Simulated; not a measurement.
# Ag2Bi2Ba2, a composed functional: a self-consistent calculation at fixed positions

Program: an electronic-structure code (development build), plane waves with its own PAW datasets. The cell is a known structure type with other elements put in, at an estimated volume. It was generated, and needn't be a real material.

## Input

Lengths are in Å, energies in eV and positions fractional. Keys for the starting density, mixing and convergence are left out.

```yaml
crystal:
  lattice:
    - [4.878831, 0.0, 0.0]
    - [-2.439415, 4.225195, 0.0]
    - [0.0, 0.0, 9.743208]
  atoms:
    - { symbol: Ag, position: [0.3333, 0.6667, 0.75] }
    - { symbol: Ag, position: [0.6666, 0.3333, 0.25] }
    - { symbol: Bi, position: [0.3333, 0.6667, 0.25] }
    - { symbol: Bi, position: [0.6666, 0.3333, 0.75] }
    - { symbol: Ba, position: [0.0, 0.0, 0.0] }
    - { symbol: Ba, position: [0.0, 0.0, 0.5] }
kpoints:
  mp_grid: { grid: [3, 3, 1], shift: [0, 0, 0] }
magnetization:
  spin_polarized: false
scf:
  occupations: { method: fermi_dirac }
hamiltonian:
  pseudopotentials: { kind: paw }
  xc: { preset: r2scan0, exx: 0.312 }
basis:
  ecutwfc: 500
```

## Result

The hybrid ran on the mesh above. Its free energy and density were then corrected to a 4×4×2 mesh, by adding the change that an r2SCAN run showed between the two meshes.

- Free energy: -51957.0351 eV per cell, -8659.5059 eV per atom (its zero depends on the PAW datasets)
- Valence electrons: 88
- k-points at the start of the run: 4
- Spin: not polarised

Electrons near each atom are the smooth valence density's integral over a sphere (radii in Å: Ag 1.40, Bi 1.40, Ba 1.40). The spheres may overlap, only waves up to 11 Å⁻¹ are summed, and the values aren't ionic charges.

| Atom | Electrons |
|---|---|
| Ag 1 | 18.11 |
| Ag 2 | 18.11 |
| Bi 3 | 13.03 |
| Bi 4 | 13.03 |
| Ba 5 | 7.30 |
| Ba 6 | 7.30 |

Long-wave Fourier components of the smooth valence density, as its integral over the cell times exp(-iG·r), in electrons:

| h k l | d, Å | Re | Im |
|---|---|---|---|
| 0 0 2 | 4.872 | -43.1 | 0.00 |
| 0 1 0 | 4.225 | -15.2 | 0.00 |
| 1 0 0 | 4.225 | -15.2 | -0.01 |
| 1 -1 0 | 4.225 | -15.2 | -0.01 |
| 0 1 1 | 3.876 | -8.03 | 0.00 |
| 0 1 -1 | 3.876 | 8.03 | 0.00 |
| 1 0 1 | 3.876 | 8.03 | 0.00 |
| 1 0 -1 | 3.876 | -8.03 | 0.00 |
| 1 -1 1 | 3.876 | -8.03 | 0.00 |
| 1 -1 -1 | 3.876 | 8.03 | 0.00 |
| 0 1 2 | 3.192 | 29.2 | 0.00 |
| 0 1 -2 | 3.192 | 29.2 | 0.00 |
| 1 0 2 | 3.192 | 29.2 | 0.01 |
| 1 0 -2 | 3.192 | 29.2 | 0.01 |

This state isn't known to be the ground state.
